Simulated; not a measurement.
# NTa, r2SCAN: a self-consistent calculation at fixed positions

Program: an electronic-structure code (development build), plane waves with its own PAW datasets. The cell is strained, with displaced atoms. It was generated, and needn't be a real material.

## Input

Lengths are in Å, energies in eV and positions fractional. Keys for the starting density, mixing and convergence are left out.

```yaml
crystal:
  lattice:
    - [1.429142, 2.617781, 0.019557]
    - [-1.512803, 2.666083, 0.008167]
    - [0.011177, 0.015707, 2.898363]
  atoms:
    - { symbol: "N", position: [0.037203, 0.98375, 0.028593] }
    - { symbol: Ta, position: [0.359754, 0.278152, 0.424315] }
kpoints:
  mp_grid: { grid: [7, 7, 6], shift: [0.0, 0.0, 0.0] }
magnetization:
  spin_polarized: false
scf:
  occupations: { method: fermi_dirac }
  lower_state_search: "off"
hamiltonian:
  pseudopotentials: { kind: paw }
  xc: r2scan
basis:
  ecutwfc: 500
```

## Result

- Free energy: -10331.0143 eV per cell, -5165.5071 eV per atom (its zero depends on the PAW datasets)
- Energy extrapolated to zero smearing: -10331.0133 eV per cell
- Valence electrons: 18
- k-points at the start of the run: 148
- Spin: not polarised

Electrons near each atom are the smooth valence density's integral over a sphere (radii in Å: N 1.02, Ta 1.40). The spheres may overlap, only waves up to 11 Å⁻¹ are summed, and the values aren't ionic charges.

| Atom | Electrons |
|---|---|
| N 1 | 5.11 |
| Ta 2 | 11.70 |

Long-wave Fourier components of the smooth valence density, as its integral over the cell times exp(-iG·r), in electrons:

| h k l | d, Å | Re | Im |
|---|---|---|---|
| 0 0 1 | 2.898 | -2.39 | -3.56 |
| 1 1 0 | 2.641 | -0.61 | 3.79 |
| 0 1 0 | 2.605 | 1.98 | -5.05 |
| 1 0 0 | 2.535 | -0.54 | -4.67 |
| 1 1 1 | 1.963 | 5.03 | -1.87 |
| 1 1 -1 | 1.942 | 2.76 | -3.03 |
| 0 1 -1 | 1.939 | 3.90 | 3.11 |
| 0 1 1 | 1.936 | 1.07 | 2.88 |
| 1 0 1 | 1.919 | 2.48 | 2.25 |
| 1 0 -1 | 1.897 | 4.71 | 1.09 |
| 1 2 0 | 1.532 | 2.61 | 0.82 |
| 2 1 0 | 1.490 | 2.48 | -0.34 |
| 1 -1 0 | 1.470 | 2.26 | -1.06 |
| 0 0 2 | 1.449 | 1.72 | 0.83 |

This state isn't known to be the ground state.
